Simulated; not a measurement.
# Pr2O6Al2, PBEsol +U: a self-consistent calculation at fixed positions

Program: an electronic-structure code (development build), plane waves with its own PAW datasets. The cell is strained, with displaced atoms. It was generated, and needn't be a real material.

## Input

Lengths are in Å, energies in eV and positions fractional. Keys for the starting density, mixing and convergence are left out.

```yaml
crystal:
  lattice:
    - [2.802006, 1.557853, 4.442412]
    - [-2.619631, 1.628846, 4.305019]
    - [0.152669, -3.084478, 4.337417]
  atoms:
    - { symbol: Pr, position: [0.239672, 0.259157, 0.25556], spin: 2.0 }
    - { symbol: Pr, position: [0.73944, 0.752011, 0.755376], spin: 2.0 }
    - { symbol: O, position: [0.798637, 0.712326, 0.2375] }
    - { symbol: O, position: [0.251386, 0.794376, 0.712298] }
    - { symbol: O, position: [0.707465, 0.259028, 0.789421] }
    - { symbol: O, position: [0.210483, 0.294844, 0.739945] }
    - { symbol: O, position: [0.748902, 0.2022, 0.279207] }
    - { symbol: O, position: [0.288473, 0.749614, 0.211061] }
    - { symbol: Al, position: [0.987371, 0.004744, 0.004256] }
    - { symbol: Al, position: [0.494378, 0.498809, 0.506724] }
kpoints:
  mp_grid: { grid: [4, 4, 4], shift: [0.5, 0.0, 0.5] }
magnetization:
  spin_polarized: true
scf:
  occupations: { method: fermi_dirac }
hamiltonian:
  pseudopotentials: { kind: paw }
  xc: pbesol
  hubbard:
    projectors: all-electron-ortho-atomic
    sites: [{ species: Pr, l: f, u_eff: 3.68 }]
    double_counting: amf
basis:
  ecutwfc: 420
```

## Result

- Free energy: -18119.3867 eV per cell, -1811.9387 eV per atom (its zero depends on the PAW datasets)
- Energy extrapolated to zero smearing: -18119.3867 eV per cell
- Valence electrons: 68
- k-points at the start of the run: 32
- Spin: collinear, with every site's spin moment under 0.01 μB

Electrons near each atom are the smooth valence density's integral over a sphere (radii in Å: Pr 1.40, O 0.95, Al 1.40). The spheres may overlap, only waves up to 11 Å⁻¹ are summed, and the values aren't ionic charges.

| Atom | Electrons |
|---|---|
| Pr 1 | 10.37 |
| Pr 2 | 10.36 |
| O 3 | 5.76 |
| O 4 | 5.78 |
| O 5 | 5.75 |
| O 6 | 5.75 |
| O 7 | 5.80 |
| O 8 | 5.73 |
| Al 9 | 4.13 |
| Al 10 | 3.66 |

Long-wave Fourier components of the smooth valence density, as the integral over the cell of the density times exp(-iG·r), in electrons:

| h k l | d, Å | Re | Im |
|---|---|---|---|
| 1 0 0 | 4.440 | 0.14 | -0.08 |
| 0 1 0 | 4.406 | -0.38 | 0.06 |
| 0 0 1 | 4.380 | 0.45 | -0.02 |
| 1 1 1 | 4.357 | 1.68 | 0.05 |
| 1 0 1 | 3.906 | -3.36 | 0.14 |
| 1 1 0 | 3.833 | -3.38 | 0.12 |
| 0 1 1 | 3.690 | -3.21 | 0.72 |
| 2 1 1 | 2.738 | 2.41 | 1.07 |
| 0 1 -1 | 2.734 | 1.33 | 0.89 |
| 1 -1 0 | 2.707 | 1.15 | 0.76 |
| 1 0 -1 | 2.671 | 1.02 | 2.16 |
| 1 1 2 | 2.658 | 1.83 | -0.02 |
| 1 2 1 | 2.646 | 2.25 | -1.06 |
| 2 0 1 | 2.354 | 7.31 | 0.14 |

This state isn't known to be the ground state. An open f shell has many self-consistent states, and a run often ends in a higher one.
